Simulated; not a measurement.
# S4Nb2Na2, r2SCAN: a self-consistent calculation at fixed positions

Program: an electronic-structure code (development build), plane waves with its own PAW datasets. The cell is a slab in vacuum. It was generated, and needn't be a real material.

## Input

Lengths are in Å, energies in eV and positions fractional. Keys for the starting density, mixing and convergence are left out.

```yaml
crystal:
  lattice:
    - [3.285469, 0.0, 0.0]
    - [1.620186, 2.832825, 0.0]
    - [0.0, 0.0, 28.86447851]
  atoms:
    - { symbol: S, position: [0.391577, 0.287672, 0.59422185] }
    - { symbol: S, position: [0.719113, 0.66415, 0.35931227] }
    - { symbol: S, position: [0.3482, 0.31697, 0.7055204] }
    - { symbol: S, position: [0.637595, 0.551058, 0.45936936] }
    - { symbol: Nb, position: [0.941908, 0.998214, 0.6553804], spin: 1.0 }
    - { symbol: Nb, position: [0.008757, 0.974729, 0.41693459], spin: 1.0 }
    - { symbol: Na, position: [0.052812, 0.988571, 0.5224638] }
    - { symbol: Na, position: [0.923126, 0.043348, 0.2944796] }
kpoints:
  mp_grid: { grid: [6, 6, 1], shift: [0.0, 0.0, 0.0] }
magnetization:
  spin_polarized: true
scf:
  occupations: { method: gaussian, width: 0.0324 }
hamiltonian:
  pseudopotentials: { kind: paw }
  xc: r2scan
efield:
  axis: 3
  dipole_correction: true
  amplitude: -0.079
basis:
  ecutwfc: 500
```

## Result

- Free energy: -15733.9157 eV per cell, -1966.7395 eV per atom (its zero depends on the PAW datasets)
- Energy extrapolated to zero smearing: -15733.9147 eV per cell
- Valence electrons: 68
- k-points at the start of the run: 20
- Spin: collinear
- Total spin moment of the cell: about 0.4 μB

Electrons near each atom are the smooth valence density's integral over a sphere (radii in Å: S 1.32, Nb 1.40, Na 1.40). The spheres may overlap, only waves up to 11 Å⁻¹ are summed, and the values aren't ionic charges. The spin moments are the program's own, from other spheres that don't overlap.

| Atom | Electrons | Spin moment, μB |
|---|---|---|
| S 1 | 5.50 | 0.01 |
| S 2 | 5.59 | 0.00 |
| S 3 | 5.63 | 0.04 |
| S 4 | 6.19 | 0.00 |
| Nb 5 | 11.59 | 0.18 |
| Nb 6 | 12.10 | -0.01 |
| Na 7 | 8.54 | 0.00 |
| Na 8 | 8.40 | 0.00 |

Long-wave Fourier components of the smooth valence density, as its integral over the cell times exp(-iG·r), in electrons:

| h k l | d, Å | Re | Im |
|---|---|---|---|
| 0 0 1 | 28.864 | -45.8 | -0.14 |
| 0 0 2 | 14.432 | 3.83 | 1.51 |
| 0 0 3 | 9.621 | 16.4 | -5.02 |
| 0 0 4 | 7.216 | -6.82 | 9.31 |
| 0 0 5 | 5.773 | -6.53 | -10.2 |
| 0 0 6 | 4.811 | 4.12 | 4.16 |
| 0 0 7 | 4.123 | 5.59 | 7.02 |
| 0 0 8 | 3.608 | -6.44 | -15.3 |
| 0 0 9 | 3.207 | -1.03 | 13.6 |
| 0 0 10 | 2.886 | 4.75 | -4.88 |
| 1 0 0 | 2.852 | 18.9 | 3.65 |
| 1 0 1 | 2.838 | -6.59 | -5.83 |
| 1 0 -1 | 2.838 | -18.9 | 3.38 |
| 0 1 0 | 2.833 | 20.3 | -1.86 |

This state isn't known to be the ground state.
